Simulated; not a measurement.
# Y6S8Sb2, r2SCAN: a self-consistent calculation at fixed positions

Program: an electronic-structure code (development build), plane waves with its own PAW datasets. The cell is a slab in vacuum. It was generated, and needn't be a real material.

## Input

Lengths are in Å, energies in eV and positions fractional. Keys for the starting density, mixing and convergence are left out.

```yaml
crystal:
  lattice:
    - [7.116943, 0.0, 0.0]
    - [-0.514782, -7.194726, 0.0]
    - [0.0, 0.0, 16.678045]
  atoms:
    - { symbol: "Y", position: [0.271102, 0.201051, 0.171889] }
    - { symbol: "Y", position: [0.810987, 0.814433, 0.379206] }
    - { symbol: "Y", position: [0.826798, 0.731117, 0.189487] }
    - { symbol: "Y", position: [0.218146, 0.279344, 0.394657] }
    - { symbol: S, position: [0.38569, 0.554687, 0.014603] }
    - { symbol: S, position: [0.591972, 0.421872, 0.237898] }
    - { symbol: S, position: [0.136109, 0.916829, 0.048562] }
    - { symbol: S, position: [0.957976, 0.15323, 0.263565] }
    - { symbol: "Y", position: [0.35037, 0.699156, 0.188674] }
    - { symbol: "Y", position: [0.745988, 0.341245, 0.39584] }
    - { symbol: S, position: [0.415503, 0.971611, 0.312176] }
    - { symbol: S, position: [0.586834, 0.024912, 0.096767] }
    - { symbol: S, position: [0.085431, 0.594908, 0.316482] }
    - { symbol: S, position: [0.973305, 0.417738, 0.113885] }
    - { symbol: Sb, position: [0.296495, 0.792838, 0.396476] }
    - { symbol: Sb, position: [0.770293, 0.271986, 0.184438] }
kpoints:
  mp_grid: { grid: [3, 3, 1], shift: [0.5, 0.0, 0.0] }
magnetization:
  spin_polarized: false
scf:
  occupations: { method: gaussian, width: 0.0265 }
  lower_state_search: "off"
hamiltonian:
  pseudopotentials: { kind: paw }
  xc: r2scan
basis:
  ecutwfc: 500
```

## Result

- Free energy: -43403.5928 eV per cell, -2712.7245 eV per atom (its zero depends on the PAW datasets)
- Energy extrapolated to zero smearing: -43403.5921 eV per cell
- Valence electrons: 144
- k-points at the start of the run: 5
- Spin: not polarised

Electrons near each atom are the smooth valence density's integral over a sphere (radii in Å: Y 1.40, S 1.32, Sb 1.40). The spheres may overlap, only waves up to 11 Å⁻¹ are summed, and the values aren't ionic charges.

| Atom | Electrons |
|---|---|
| Y 1 | 8.75 |
| Y 2 | 8.79 |
| Y 3 | 8.80 |
| Y 4 | 8.75 |
| S 5 | 4.93 |
| S 6 | 6.00 |
| S 7 | 4.99 |
| S 8 | 5.72 |
| Y 9 | 8.77 |
| Y 10 | 8.78 |
| S 11 | 5.72 |
| S 12 | 5.15 |
| S 13 | 5.48 |
| S 14 | 5.61 |
| Sb 15 | 13.53 |
| Sb 16 | 14.29 |

Long-wave Fourier components of the smooth valence density, as its integral over the cell times exp(-iG·r), in electrons:

| h k l | d, Å | Re | Im |
|---|---|---|---|
| 0 0 1 | 16.678 | -1.08 | -103 |
| 0 0 2 | 8.339 | -25.0 | 3.81 |
| 0 1 0 | 7.195 | -3.11 | -1.14 |
| 1 0 0 | 7.099 | 1.35 | -4.24 |
| 0 1 1 | 6.606 | -5.63 | -3.28 |
| 0 1 -1 | 6.606 | 2.42 | -7.68 |
| 1 0 1 | 6.532 | 0.48 | 0.23 |
| 1 0 -1 | 6.532 | -5.17 | 5.17 |
| 0 0 3 | 5.559 | -5.47 | -22.9 |
| 0 1 2 | 5.447 | -9.62 | 9.03 |
| 0 1 -2 | 5.447 | 14.9 | 5.68 |
| 1 0 2 | 5.405 | 7.75 | -11.3 |
| 1 0 -2 | 5.405 | -12.3 | -13.6 |
| 1 -1 0 | 5.244 | -16.6 | -1.40 |

This state isn't known to be the ground state.
